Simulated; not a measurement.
# Ba2Ti2O6, PBE +U: a self-consistent calculation at fixed positions

Program: an electronic-structure code (development build), plane waves with its own PAW datasets. The cell matches entry 1507756 of the Crystallography Open Database, at 1.036 times its volume per atom.

## Input

Lengths are in Å, energies in eV and positions fractional. Keys for the starting density, mixing and convergence are left out.

```yaml
crystal:
  lattice:
    - [4.04662283, 4.04662283, 0.0]
    - [4.04662283, -4.04662283, 0.0]
    - [0.0, 0.0, 4.06392258]
  atoms:
    - { symbol: Ba, position: [0.0, 0.0, 0.0] }
    - { symbol: Ba, position: [0.5, 0.5, 0.0] }
    - { symbol: Ti, position: [0.0, 0.5, 0.482] }
    - { symbol: Ti, position: [0.5, 0.0, 0.482] }
    - { symbol: O, position: [0.0, 0.5, 0.016] }
    - { symbol: O, position: [0.5, 0.0, 0.016] }
    - { symbol: O, position: [0.25, 0.25, 0.515] }
    - { symbol: O, position: [0.75, 0.75, 0.515] }
    - { symbol: O, position: [0.25, 0.75, 0.515] }
    - { symbol: O, position: [0.75, 0.25, 0.515] }
kpoints:
  mp_grid: { grid: [3, 3, 5], shift: [0.5, 0.5, 0.5] }
magnetization:
  spin_polarized: true
scf:
  occupations: { method: fermi_dirac }
hamiltonian:
  pseudopotentials: { kind: paw }
  xc: pbe
  hubbard:
    projectors: all-electron-ortho-atomic
    sites: [{ species: Ti, l: d, u_eff: 4.87 }]
basis:
  ecutwfc: 420
```

## Result

- Free energy: -20310.7830 eV per cell, -2031.0783 eV per atom (its zero depends on the PAW datasets)
- Energy extrapolated to zero smearing: -20310.7830 eV per cell
- Valence electrons: 80
- k-points at the start of the run: 9
- Spin: collinear, with every site's spin moment under 0.01 μB

Electrons near each atom are the smooth valence density's integral over a sphere (radii in Å: Ba 1.40, Ti 1.40, O 0.95). The spheres may overlap, only waves up to 11 Å⁻¹ are summed, and the values aren't ionic charges.

| Atom | Electrons |
|---|---|
| Ba 1 | 7.43 |
| Ba 2 | 7.43 |
| Ti 3 | 11.45 |
| Ti 4 | 11.45 |
| O 5 | 5.72 |
| O 6 | 5.72 |
| O 7 | 5.71 |
| O 8 | 5.71 |
| O 9 | 5.71 |
| O 10 | 5.71 |

Long-wave Fourier components of the smooth valence density, as its integral over the cell times exp(-iG·r), in electrons:

| h k l | d, Å | Re | Im |
|---|---|---|---|
| 0 0 1 | 4.064 | -16.8 | -1.06 |
| 1 1 0 | 4.047 | -16.9 | 0.00 |
| 1 -1 0 | 4.047 | -16.9 | 0.00 |
| 1 1 1 | 2.868 | 11.1 | 2.48 |
| 1 1 -1 | 2.868 | 11.1 | -2.48 |
| 1 -1 1 | 2.868 | 11.1 | 2.48 |
| 1 -1 -1 | 2.868 | 11.1 | -2.48 |
| 2 0 0 | 2.861 | 11.1 | 0.00 |
| 0 2 0 | 2.861 | 11.1 | 0.00 |
| 2 0 1 | 2.340 | 14.5 | -3.47 |
| 2 0 -1 | 2.340 | 14.5 | 3.47 |
| 0 2 1 | 2.340 | 14.5 | -3.47 |
| 0 2 -1 | 2.340 | 14.5 | 3.47 |
| 0 0 2 | 2.032 | 29.7 | -1.46 |

This state isn't known to be the ground state.
